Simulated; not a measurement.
# Tl2Au2As2Se6, PBEsol: a self-consistent calculation at fixed positions

Program: an electronic-structure code (development build), plane waves with its own PAW datasets. The cell is a known structure type with other elements put in, at an estimated volume, with no exact symmetry. It was generated, and needn't be a real material.

## Input

Lengths are in Å, energies in eV and positions fractional. Keys for the starting density, mixing and convergence are left out.

```yaml
crystal:
  lattice:
    - [6.19620248, 3.60039942, 0.07406755]
    - [6.10804893, -3.44985849, 0.0737027]
    - [-2.07773979, -3.54931543, -7.22116184]
  atoms:
    - { symbol: Tl, position: [0.071832, 0.255491, 0.783269] }
    - { symbol: Tl, position: [0.946886, 0.723628, 0.230789] }
    - { symbol: Au, position: [0.205141, 0.776825, 0.982149] }
    - { symbol: Au, position: [0.757586, 0.22997, 0.007505] }
    - { symbol: As, position: [0.391991, 0.022377, 0.365719] }
    - { symbol: As, position: [0.629966, 0.976502, 0.631607] }
    - { symbol: Se, position: [0.402367, 0.218672, 0.177333] }
    - { symbol: Se, position: [0.573807, 0.75851, 0.823398] }
    - { symbol: Se, position: [0.975292, 0.785082, 0.656683] }
    - { symbol: Se, position: [0.558544, 0.673543, 0.325175] }
    - { symbol: Se, position: [0.994541, 0.21116, 0.313577] }
    - { symbol: Se, position: [0.473435, 0.316027, 0.673342] }
kpoints:
  mp_grid: { grid: [4, 3, 3], shift: [0.5, 0.5, 0.0] }
magnetization:
  spin_polarized: false
scf:
  occupations: { method: fermi_dirac, width: 0.1155 }
  lower_state_search: "off"
hamiltonian:
  pseudopotentials: { kind: paw }
  xc: pbesol
basis:
  ecutwfc: 420
```

## Result

- Free energy: -90773.9356 eV per cell, -7564.4946 eV per atom (its zero depends on the PAW datasets)
- Energy extrapolated to zero smearing: -90773.9267 eV per cell
- Valence electrons: 190
- k-points at the start of the run: 18
- Spin: not polarised

Electrons near each atom are the smooth valence density's integral over a sphere (radii in Å: Tl 1.40, Au 1.40, As 1.40, Se 1.40). The spheres may overlap, only waves up to 11 Å⁻¹ are summed, and the values aren't ionic charges.

| Atom | Electrons |
|---|---|
| Tl 1 | 11.15 |
| Tl 2 | 11.13 |
| Au 3 | 17.76 |
| Au 4 | 17.90 |
| As 5 | 15.14 |
| As 6 | 15.24 |
| Se 7 | 15.14 |
| Se 8 | 14.86 |
| Se 9 | 15.39 |
| Se 10 | 15.09 |
| Se 11 | 15.23 |
| Se 12 | 15.23 |

Long-wave Fourier components of the smooth valence density, as its integral over the cell times exp(-iG·r), in electrons:

| h k l | d, Å | Re | Im |
|---|---|---|---|
| 0 0 1 | 7.196 | 5.48 | -0.62 |
| 1 0 -1 | 5.950 | 20.5 | -2.14 |
| 1 1 0 | 5.901 | -6.32 | 2.04 |
| 0 1 0 | 5.835 | 26.5 | -0.19 |
| 1 1 -1 | 5.366 | 54.1 | -6.16 |
| 1 0 0 | 5.354 | -17.5 | 4.36 |
| 0 1 1 | 5.267 | -19.8 | -3.13 |
| 1 0 -2 | 4.075 | -3.70 | 1.83 |
| 0 1 -1 | 4.038 | 3.50 | -2.40 |
| 1 1 1 | 4.037 | 8.55 | 1.29 |
| 0 0 2 | 3.598 | -32.7 | 0.50 |
| 2 1 -1 | 3.583 | -13.3 | 13.2 |
| 1 1 -2 | 3.550 | -30.8 | 4.38 |
| 1 0 1 | 3.532 | -1.72 | -5.25 |

This state isn't known to be the ground state.
